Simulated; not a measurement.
# PtF6, r2SCAN: a self-consistent calculation at fixed positions

Program: an electronic-structure code (development build), plane waves with its own PAW datasets. The cell is a crystal's, with a point defect. It was generated, and needn't be a real material.

## Input

Lengths are in Å, energies in eV and positions fractional. Keys for the starting density, mixing and convergence are left out.

```yaml
crystal:
  lattice:
    - [5.208417, 0.050583, -0.01286]
    - [-2.560402, 4.510007, 0.020109]
    - [-2.601698, 1.501325, 4.901728]
  atoms:
    - { symbol: Pt, position: [0.038165, 0.989448, 0.005915] }
    - { symbol: F, position: [0.226954, 0.114022, 0.797308] }
    - { symbol: F, position: [0.88592, 0.376045, 0.767768] }
    - { symbol: F, position: [0.678789, 0.788072, 0.828819] }
    - { symbol: F, position: [0.746978, 0.883573, 0.227533] }
    - { symbol: F, position: [0.058907, 0.619791, 0.238909] }
    - { symbol: F, position: [0.358709, 0.252697, 0.186991] }
kpoints:
  mp_grid: { grid: [4, 4, 4], shift: [0.0, 0.0, 0.5] }
magnetization:
  spin_polarized: false
scf:
  occupations: { method: fermi_dirac }
  lower_state_search: "off"
hamiltonian:
  pseudopotentials: { kind: paw }
  xc: r2scan
basis:
  ecutwfc: 500
```

## Result

- Free energy: -17382.5032 eV per cell, -2483.2147 eV per atom (its zero depends on the PAW datasets)
- Energy extrapolated to zero smearing: -17382.3415 eV per cell
- Valence electrons: 60
- k-points at the start of the run: 32
- Spin: not polarised

Electrons near each atom are the smooth valence density's integral over a sphere (radii in Å: Pt 1.40, F 0.96). The spheres may overlap, only waves up to 11 Å⁻¹ are summed, and the values aren't ionic charges.

| Atom | Electrons |
|---|---|
| Pt 1 | 19.08 |
| F 2 | 6.99 |
| F 3 | 6.56 |
| F 4 | 6.81 |
| F 5 | 6.59 |
| F 6 | 6.72 |
| F 7 | 6.73 |

Long-wave Fourier components of the smooth valence density, as the integral over the cell of the density times exp(-iG·r), in electrons:

| h k l | d, Å | Re | Im |
|---|---|---|---|
| 0 0 1 | 4.891 | 23.4 | -1.13 |
| 1 0 0 | 4.348 | 17.6 | -0.26 |
| 0 1 0 | 4.325 | 14.9 | 0.66 |
| 1 -1 -1 | 4.292 | 18.9 | -3.31 |
| 1 0 -1 | 3.872 | 14.2 | -3.44 |
| 0 1 1 | 3.868 | 19.7 | 1.27 |
| 1 -1 0 | 3.810 | 17.9 | -4.77 |
| 1 0 1 | 2.855 | 5.12 | -1.61 |
| 1 -1 -2 | 2.848 | 10.3 | -2.51 |
| 0 1 -1 | 2.843 | 6.75 | -0.40 |
| 1 1 0 | 2.637 | -8.23 | -0.38 |
| 2 -1 -1 | 2.604 | -5.37 | -7.80 |
| 1 -2 -1 | 2.593 | -0.79 | -4.66 |
| 0 1 2 | 2.470 | 4.85 | 2.10 |

This state isn't known to be the ground state.
